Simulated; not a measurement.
# Pd3YbB, r2SCAN: a self-consistent calculation at fixed positions

Program: an electronic-structure code (development build), plane waves with its own PAW datasets. The cell is a known structure type with other elements put in, at an estimated volume. It was generated, and needn't be a real material.

## Input

Lengths are in Å, energies in eV and positions fractional. Keys for the starting density, mixing and convergence are left out.

```yaml
crystal:
  lattice:
    - [4.134385, 0.0, 0.0]
    - [0.0, 4.134385, 0.0]
    - [0.0, 0.0, 4.134385]
  atoms:
    - { symbol: Pd, position: [0.0, 0.5, 0.5] }
    - { symbol: Pd, position: [0.5, 0.0, 0.5] }
    - { symbol: Pd, position: [0.5, 0.5, 0.0] }
    - { symbol: Yb, position: [0.0, 0.0, 0.0] }
    - { symbol: B, position: [0.5, 0.5, 0.5] }
kpoints:
  mp_grid: { grid: [4, 4, 4], shift: [0.0, 0.0, 0.0] }
magnetization:
  spin_polarized: false
scf:
  occupations: { method: fermi_dirac }
  lower_state_search: standard
hamiltonian:
  pseudopotentials: { kind: paw }
  xc: r2scan
basis:
  ecutwfc: 500
```

## Result

- Free energy: -34922.3184 eV per cell, -6984.4637 eV per atom (its zero depends on the PAW datasets)
- Energy extrapolated to zero smearing: -34922.2013 eV per cell
- Valence electrons: 81
- k-points at the start of the run: 10
- Spin: not polarised

Electrons near each atom are the smooth valence density's integral over a sphere (radii in Å: Pd 1.40, Yb 1.40, B 1.15). The spheres may overlap, only waves up to 11 Å⁻¹ are summed, and the values aren't ionic charges.

| Atom | Electrons |
|---|---|
| Pd 1 | 17.70 |
| Pd 2 | 17.70 |
| Pd 3 | 17.70 |
| Yb 4 | 22.18 |
| B 5 | 3.45 |

Long-wave Fourier components of the smooth valence density, as its integral over the cell times exp(-iG·r), in electrons:

| h k l | d, Å | Re | Im |
|---|---|---|---|
| 0 0 1 | 4.134 | 3.06 | 0.00 |
| 0 1 0 | 4.134 | 3.06 | 0.00 |
| 1 0 0 | 4.134 | 3.06 | 0.00 |
| 0 1 1 | 2.924 | 6.04 | 0.00 |
| 0 1 -1 | 2.924 | 6.04 | 0.00 |
| 1 0 1 | 2.924 | 6.04 | 0.00 |
| 1 0 -1 | 2.924 | 6.04 | 0.00 |
| 1 1 0 | 2.924 | 6.04 | 0.00 |
| 1 -1 0 | 2.924 | 6.04 | 0.00 |
| 1 1 1 | 2.387 | 41.2 | 0.00 |
| 1 1 -1 | 2.387 | 41.2 | 0.00 |
| 1 -1 1 | 2.387 | 41.2 | 0.00 |
| 1 -1 -1 | 2.387 | 41.2 | 0.00 |
| 0 0 2 | 2.067 | 36.1 | 0.00 |

This state isn't known to be the ground state.
